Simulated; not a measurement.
# Cs2NaVCl6, PBE +U: a self-consistent calculation at fixed positions

Program: an electronic-structure code (development build), plane waves with its own PAW datasets. The cell is strained, with displaced atoms. It was generated, and needn't be a real material.

## Input

Lengths are in Å, energies in eV and positions fractional. Keys for the starting density, mixing and convergence are left out.

```yaml
crystal:
  lattice:
    - [-0.040802, 5.136551, 5.085256]
    - [5.04129, -0.005812, 5.050266]
    - [5.034565, 5.094835, 0.000914]
  atoms:
    - { symbol: Cs, position: [0.270426, 0.241738, 0.245479] }
    - { symbol: Cs, position: [0.732267, 0.800964, 0.739983] }
    - { symbol: Na, position: [0.472581, 0.483063, 0.549916] }
    - { symbol: V, position: [0.025922, 0.056968, 0.008781], spin: 2.0 }
    - { symbol: Cl, position: [0.252076, 0.765966, 0.743779] }
    - { symbol: Cl, position: [0.760879, 0.20105, 0.797132] }
    - { symbol: Cl, position: [0.736484, 0.21676, 0.223307] }
    - { symbol: Cl, position: [0.214088, 0.773999, 0.28064] }
    - { symbol: Cl, position: [0.77738, 0.721925, 0.252881] }
    - { symbol: Cl, position: [0.217945, 0.256618, 0.767213] }
kpoints:
  mp_grid: { grid: [3, 3, 3], shift: [0.0, 0.0, 0.5] }
magnetization:
  spin_polarized: true
scf:
  occupations: { method: fermi_dirac }
hamiltonian:
  pseudopotentials: { kind: paw }
  xc: pbe
  hubbard:
    sites: [{ species: V, l: d, u_eff: 5.01 }]
    projectors: all-electron-ortho-atomic
basis:
  ecutwfc: 420
```

## Result

- Free energy: -22228.6034 eV per cell, -2222.8603 eV per atom (its zero depends on the PAW datasets)
- Energy extrapolated to zero smearing: -22228.6033 eV per cell
- Valence electrons: 82
- k-points at the start of the run: 14
- Spin: collinear
- Total spin moment of the cell: about 2.0 μB

Electrons near each atom are the smooth valence density's integral over a sphere (radii in Å: Cs 1.40, Na 1.40, V 1.40, Cl 1.28). The spheres may overlap, only waves up to 11 Å⁻¹ are summed, and the values aren't ionic charges. The spin moments are the program's own, from other spheres that don't overlap.

| Atom | Electrons | Spin moment, μB |
|---|---|---|
| Cs 1 | 6.70 | 0.00 |
| Cs 2 | 6.70 | 0.00 |
| Na 3 | 8.43 | 0.00 |
| V 4 | 12.50 | 1.56 |
| Cl 5 | 6.24 | -0.01 |
| Cl 6 | 6.26 | -0.01 |
| Cl 7 | 6.42 | -0.01 |
| Cl 8 | 6.27 | -0.01 |
| Cl 9 | 6.21 | -0.02 |
| Cl 10 | 6.47 | 0.00 |

Eigenvalues of the Hubbard occupation matrices (spin up; spin down):

- V 4 3d: 0.15 0.27 0.30 0.99 0.99; 0.07 0.09 0.11 0.21 0.22

Long-wave Fourier components of the smooth valence density, as the integral over the cell of the density times exp(-iG·r), in electrons:

| h k l | d, Å | Re | Im |
|---|---|---|---|
| 1 0 0 | 5.912 | 4.89 | -2.88 |
| 0 1 0 | 5.858 | 8.00 | -4.49 |
| 1 1 1 | 5.849 | 3.75 | -4.63 |
| 0 0 1 | 5.848 | 5.10 | 1.72 |
| 1 0 1 | 5.118 | 17.6 | -1.07 |
| 1 1 0 | 5.067 | 15.9 | 0.25 |
| 0 1 1 | 5.058 | 16.9 | -8.34 |
| 1 -1 0 | 3.615 | 15.2 | 3.00 |
| 2 1 1 | 3.614 | 12.7 | -4.46 |
| 1 0 -1 | 3.592 | 14.4 | 4.62 |
| 0 1 -1 | 3.588 | 15.0 | -5.59 |
| 1 1 2 | 3.581 | 14.6 | -8.24 |
| 1 2 1 | 3.568 | 12.1 | -11.6 |
| 2 0 1 | 3.096 | 1.37 | -3.33 |

This state isn't known to be the ground state.
